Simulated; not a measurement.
# Al3Si2Tb2, PBE: a self-consistent calculation at fixed positions

Program: an electronic-structure code (development build), plane waves with its own PAW datasets. The cell is strained, with displaced atoms. It was generated, and needn't be a real material.

## Input

Lengths are in Å, energies in eV and positions fractional. Keys for the starting density, mixing and convergence are left out.

```yaml
crystal:
  lattice:
    - [0.033744, 4.075078, -0.091975]
    - [5.211384, -1.995006, -0.019771]
    - [1.390611, 0.158202, -6.36241]
  atoms:
    - { symbol: Al, position: [0.983027, 0.017783, 0.003803], spin: 0.0 }
    - { symbol: Al, position: [0.331499, 0.605703, 0.873455], spin: 0.0 }
    - { symbol: Al, position: [0.729769, 0.395066, 0.142083], spin: 0.0 }
    - { symbol: Si, position: [0.065236, 0.172005, 0.356289], spin: 0.0 }
    - { symbol: Si, position: [0.875647, 0.790154, 0.644696], spin: 0.0 }
    - { symbol: Tb, position: [0.615705, 0.246226, 0.675662], spin: 6.0 }
    - { symbol: Tb, position: [0.396635, 0.75835, 0.313752], spin: -6.0 }
kpoints:
  mp_grid: { grid: [5, 4, 3], shift: [0.0, 0.5, 0.0] }
magnetization:
  spin_polarized: true
scf:
  occupations: { method: fermi_dirac, width: 0.0306 }
hamiltonian:
  pseudopotentials: { kind: paw }
  xc: pbe
basis:
  ecutwfc: 420
```

## Result

- Free energy: -22774.7301 eV per cell, -3253.5329 eV per atom (its zero depends on the PAW datasets)
- Energy extrapolated to zero smearing: -22774.7207 eV per cell
- Valence electrons: 55
- k-points at the start of the run: 30
- Spin: collinear
- Total spin moment of the cell: about 0.0 μB

Electrons near each atom are the smooth valence density's integral over a sphere (radii in Å: Al 1.40, Si 1.40, Tb 1.40). The spheres may overlap, only waves up to 11 Å⁻¹ are summed, and the values aren't ionic charges. The spin moments are the program's own, from other spheres that don't overlap.

| Atom | Electrons | Spin moment, μB |
|---|---|---|
| Al 1 | 2.11 | 0.00 |
| Al 2 | 2.16 | 0.00 |
| Al 3 | 2.14 | 0.00 |
| Si 4 | 3.53 | 0.00 |
| Si 5 | 3.50 | 0.00 |
| Tb 6 | 16.84 | 5.89 |
| Tb 7 | 16.86 | -5.90 |

Long-wave Fourier components of the smooth valence density, as its integral over the cell times exp(-iG·r), in electrons:

| h k l | d, Å | Re | Im |
|---|---|---|---|
| 0 0 1 | 6.340 | -12.8 | -0.65 |
| 0 1 0 | 5.094 | 2.04 | 0.04 |
| 0 1 1 | 4.496 | 20.5 | -0.08 |
| 1 0 0 | 3.788 | -17.4 | 1.67 |
| 1 -1 0 | 3.773 | -14.5 | 1.04 |
| 0 1 -1 | 3.595 | -21.6 | 1.29 |
| 1 0 1 | 3.449 | -7.68 | -0.68 |
| 1 -1 -1 | 3.303 | -11.1 | 0.44 |
| 1 -1 1 | 3.185 | 22.4 | 0.65 |
| 0 0 2 | 3.170 | -15.6 | -1.05 |
| 1 0 -1 | 3.085 | 20.4 | -1.32 |
| 0 1 2 | 3.013 | -16.3 | -0.76 |
| 1 1 0 | 2.615 | 12.5 | -0.85 |
| 1 1 1 | 2.612 | -20.4 | 0.12 |

This state isn't known to be the ground state. An open f shell has many self-consistent states, and a run often ends in a higher one.
